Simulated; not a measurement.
# S8Sc4Hg2, PBE: a self-consistent calculation at fixed positions

Program: an electronic-structure code (development build), plane waves with its own PAW datasets. The cell is a slab in vacuum. It was generated, and needn't be a real material.

## Input

Lengths are in Å, energies in eV and positions fractional. Keys for the starting density, mixing and convergence are left out.

```yaml
crystal:
  lattice:
    - [7.727512, 0.0, 0.0]
    - [4.113854, 6.509394, 0.0]
    - [0.0, 0.0, 23.86337688]
  atoms:
    - { symbol: S, position: [0.434231, 0.453455, 0.41783006] }
    - { symbol: S, position: [0.93368, 0.940869, 0.41925645] }
    - { symbol: S, position: [0.443084, 0.937022, 0.4171327] }
    - { symbol: S, position: [0.603209, 0.131273, 0.55053601] }
    - { symbol: S, position: [0.596365, 0.625054, 0.54705774] }
    - { symbol: S, position: [0.08219, 0.131238, 0.54863152] }
    - { symbol: S, position: [0.923493, 0.454965, 0.41543103] }
    - { symbol: S, position: [0.098646, 0.632452, 0.55048181] }
    - { symbol: Sc, position: [0.756878, 0.79338, 0.48447386] }
    - { symbol: Sc, position: [0.913043, 0.979977, 0.61745571] }
    - { symbol: Sc, position: [0.767771, 0.283627, 0.48440016] }
    - { symbol: Sc, position: [0.259525, 0.79662, 0.48314796] }
    - { symbol: Hg, position: [0.252199, 0.307718, 0.5801613] }
    - { symbol: Hg, position: [0.270676, 0.273872, 0.38254429] }
kpoints:
  mp_grid: { grid: [3, 3, 1], shift: [0.5, 0.5, 0.0] }
magnetization:
  spin_polarized: false
scf:
  occupations: { method: fermi_dirac }
hamiltonian:
  pseudopotentials: { kind: paw }
  xc: pbe
basis:
  ecutwfc: 420
efield:
  axis: 3
  dipole_correction: true
```

## Result

- Free energy: -43398.3838 eV per cell, -3099.8846 eV per atom (its zero depends on the PAW datasets)
- Energy extrapolated to zero smearing: -43398.2673 eV per cell
- Valence electrons: 132
- k-points at the start of the run: 5
- Spin: not polarised

Electrons near each atom are the smooth valence density's integral over a sphere (radii in Å: S 1.32, Sc 1.40, Hg 1.40). The spheres may overlap, only waves up to 11 Å⁻¹ are summed, and the values aren't ionic charges.

| Atom | Electrons |
|---|---|
| S 1 | 5.22 |
| S 2 | 5.21 |
| S 3 | 5.32 |
| S 4 | 5.39 |
| S 5 | 5.27 |
| S 6 | 5.36 |
| S 7 | 5.23 |
| S 8 | 5.46 |
| Sc 9 | 9.37 |
| Sc 10 | 9.32 |
| Sc 11 | 9.41 |
| Sc 12 | 9.39 |
| Hg 13 | 18.77 |
| Hg 14 | 18.66 |

Long-wave Fourier components of the smooth valence density, as its integral over the cell times exp(-iG·r), in electrons:

| h k l | d, Å | Re | Im |
|---|---|---|---|
| 0 0 1 | 23.863 | -116 | -4.47 |
| 0 0 2 | 11.932 | 74.4 | 5.37 |
| 0 0 3 | 7.955 | -25.8 | -1.46 |
| 1 1 0 | 6.756 | -16.5 | 13.9 |
| 1 0 0 | 6.532 | 6.18 | -20.0 |
| 0 1 0 | 6.509 | 2.90 | -23.2 |
| 1 1 1 | 6.501 | 7.53 | -2.65 |
| 1 1 -1 | 6.501 | 16.2 | -17.9 |
| 1 0 1 | 6.301 | -10.1 | 21.3 |
| 1 0 -1 | 6.301 | 0.62 | 7.81 |
| 0 1 1 | 6.280 | -5.15 | 21.6 |
| 0 1 -1 | 6.280 | 1.01 | 12.3 |
| 0 0 4 | 5.966 | -11.5 | -5.16 |
| 1 1 2 | 5.879 | 7.11 | -7.24 |

This state isn't known to be the ground state.
